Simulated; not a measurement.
# V6P2Tb2, PBE: a self-consistent calculation at fixed positions

Program: an electronic-structure code (development build), plane waves with its own PAW datasets. The cell is a known structure type with other elements put in, at an estimated volume. It was generated, and needn't be a real material.

## Input

Lengths are in Å, energies in eV and positions fractional. Keys for the starting density, mixing and convergence are left out.

```yaml
crystal:
  lattice:
    - [4.43386002, 4.43386002, 0.0]
    - [0.0, 4.43386002, 4.43386002]
    - [4.43386002, 0.0, 4.43386002]
  atoms:
    - { symbol: V, position: [0.0, 0.5, 0.0] }
    - { symbol: V, position: [0.5, 0.0, 0.5] }
    - { symbol: V, position: [0.0, 0.0, 0.5] }
    - { symbol: V, position: [0.5, 0.5, 0.0] }
    - { symbol: V, position: [0.0, 0.5, 0.5] }
    - { symbol: V, position: [0.5, 0.0, 0.0] }
    - { symbol: P, position: [0.25, 0.25, 0.25] }
    - { symbol: P, position: [0.75, 0.75, 0.75] }
    - { symbol: Tb, position: [0.0, 0.0, 0.0] }
    - { symbol: Tb, position: [0.5, 0.5, 0.5] }
kpoints:
  mp_grid: { grid: [4, 4, 4], shift: [0.0, 0.0, 0.0] }
magnetization:
  spin_polarized: true
scf:
  occupations: { method: fermi_dirac }
hamiltonian:
  pseudopotentials: { kind: paw }
  xc: pbe
basis:
  ecutwfc: 420
```

## Result

- Free energy: -38872.8298 eV per cell, -3887.2830 eV per atom (its zero depends on the PAW datasets)
- Energy extrapolated to zero smearing: -38872.4583 eV per cell
- Valence electrons: 126
- k-points at the start of the run: 8
- Spin: collinear
- Total spin moment of the cell: about 6.7 μB

Electrons near each atom are the smooth valence density's integral over a sphere (radii in Å: V 1.40, P 1.39, Tb 1.40). The spheres may overlap, only waves up to 11 Å⁻¹ are summed, and the values aren't ionic charges. The spin moments are the program's own, from other spheres that don't overlap.

| Atom | Electrons | Spin moment, μB |
|---|---|---|
| V 1 | 12.37 | -0.64 |
| V 2 | 12.37 | -0.64 |
| V 3 | 12.37 | -0.64 |
| V 4 | 12.37 | -0.64 |
| V 5 | 12.37 | -0.64 |
| V 6 | 12.37 | -0.64 |
| P 7 | 5.75 | 0.03 |
| P 8 | 5.75 | 0.03 |
| Tb 9 | 16.78 | 5.91 |
| Tb 10 | 16.78 | 5.91 |

Long-wave Fourier components of the smooth valence density, as its integral over the cell times exp(-iG·r), in electrons:

| h k l | d, Å | Re | Im |
|---|---|---|---|
| 0 1 1 | 4.434 | 2.07 | 0.00 |
| 1 0 1 | 4.434 | 2.07 | 0.00 |
| 1 1 0 | 4.434 | 2.07 | 0.00 |
| 0 1 -1 | 3.135 | 10.6 | 0.00 |
| 1 0 -1 | 3.135 | 10.6 | 0.00 |
| 1 1 2 | 3.135 | 10.6 | 0.00 |
| 1 2 1 | 3.135 | 10.6 | 0.00 |
| 1 -1 0 | 3.135 | 10.6 | 0.00 |
| 2 1 1 | 3.135 | 10.6 | 0.00 |
| 0 0 2 | 2.560 | 61.3 | 0.00 |
| 0 2 0 | 2.560 | 61.3 | 0.00 |
| 2 0 0 | 2.560 | 61.3 | 0.00 |
| 2 2 2 | 2.560 | 61.3 | 0.00 |
| 0 2 2 | 2.217 | 56.8 | 0.00 |

A later search on this cell and these settings reached a state 3.8 meV per atom lower, so the state above isn't the ground state. An open f shell has many self-consistent states, and a run often ends in a higher one.
